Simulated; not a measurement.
# ReB, BLYP: a self-consistent calculation at fixed positions

Program: an electronic-structure code (development build), plane waves with its own PAW datasets. The cell is a known structure type with other elements put in, at an estimated volume. It was generated, and needn't be a real material.

## Input

Lengths are in Å, energies in eV and positions fractional. Keys for the starting density, mixing and convergence are left out.

```yaml
crystal:
  lattice:
    - [0.0, 2.161763, 2.161763]
    - [2.161763, 0.0, 2.161763]
    - [2.161763, 2.161763, 0.0]
  atoms:
    - { symbol: Re, position: [0.5, 0.5, 0.5] }
    - { symbol: B, position: [0.0, 0.0, 0.0] }
kpoints:
  mp_grid: { grid: [7, 7, 7], shift: [0.0, 0.0, 0.0] }
magnetization:
  spin_polarized: false
scf:
  occupations: { method: methfessel_paxton, width: 0.0485 }
  lower_state_search: "off"
hamiltonian:
  pseudopotentials: { kind: paw }
  xc: blyp
basis:
  ecutwfc: 420
```

## Result

- Free energy: -11048.1478 eV per cell, -5524.0739 eV per atom (its zero depends on the PAW datasets)
- Energy extrapolated to zero smearing: -11048.1476 eV per cell
- Valence electrons: 18
- k-points at the start of the run: 20
- Spin: not polarised

Electrons near each atom are the smooth valence density's integral over a sphere (radii in Å: Re 1.40, B 1.15). The spheres may overlap, only waves up to 11 Å⁻¹ are summed, and the values aren't ionic charges.

| Atom | Electrons |
|---|---|
| Re 1 | 14.19 |
| B 2 | 3.63 |

Long-wave Fourier components of the smooth valence density, as its integral over the cell times exp(-iG·r), in electrons:

| h k l | d, Å | Re | Im |
|---|---|---|---|
| 0 0 1 | 2.496 | -5.50 | 0.00 |
| 0 1 0 | 2.496 | -5.50 | 0.00 |
| 1 0 0 | 2.496 | -5.50 | 0.00 |
| 1 1 1 | 2.496 | -5.50 | 0.00 |
| 0 1 1 | 2.162 | 5.97 | 0.00 |
| 1 0 1 | 2.162 | 5.97 | 0.00 |
| 1 1 0 | 2.162 | 5.97 | 0.00 |
| 0 1 -1 | 1.529 | 2.49 | 0.00 |
| 1 0 -1 | 1.529 | 2.49 | 0.00 |
| 1 1 2 | 1.529 | 2.49 | 0.00 |
| 1 2 1 | 1.529 | 2.49 | 0.00 |
| 1 -1 0 | 1.529 | 2.49 | 0.00 |
| 2 1 1 | 1.529 | 2.49 | 0.00 |
| 1 1 -1 | 1.304 | -1.43 | 0.00 |

This state isn't known to be the ground state.
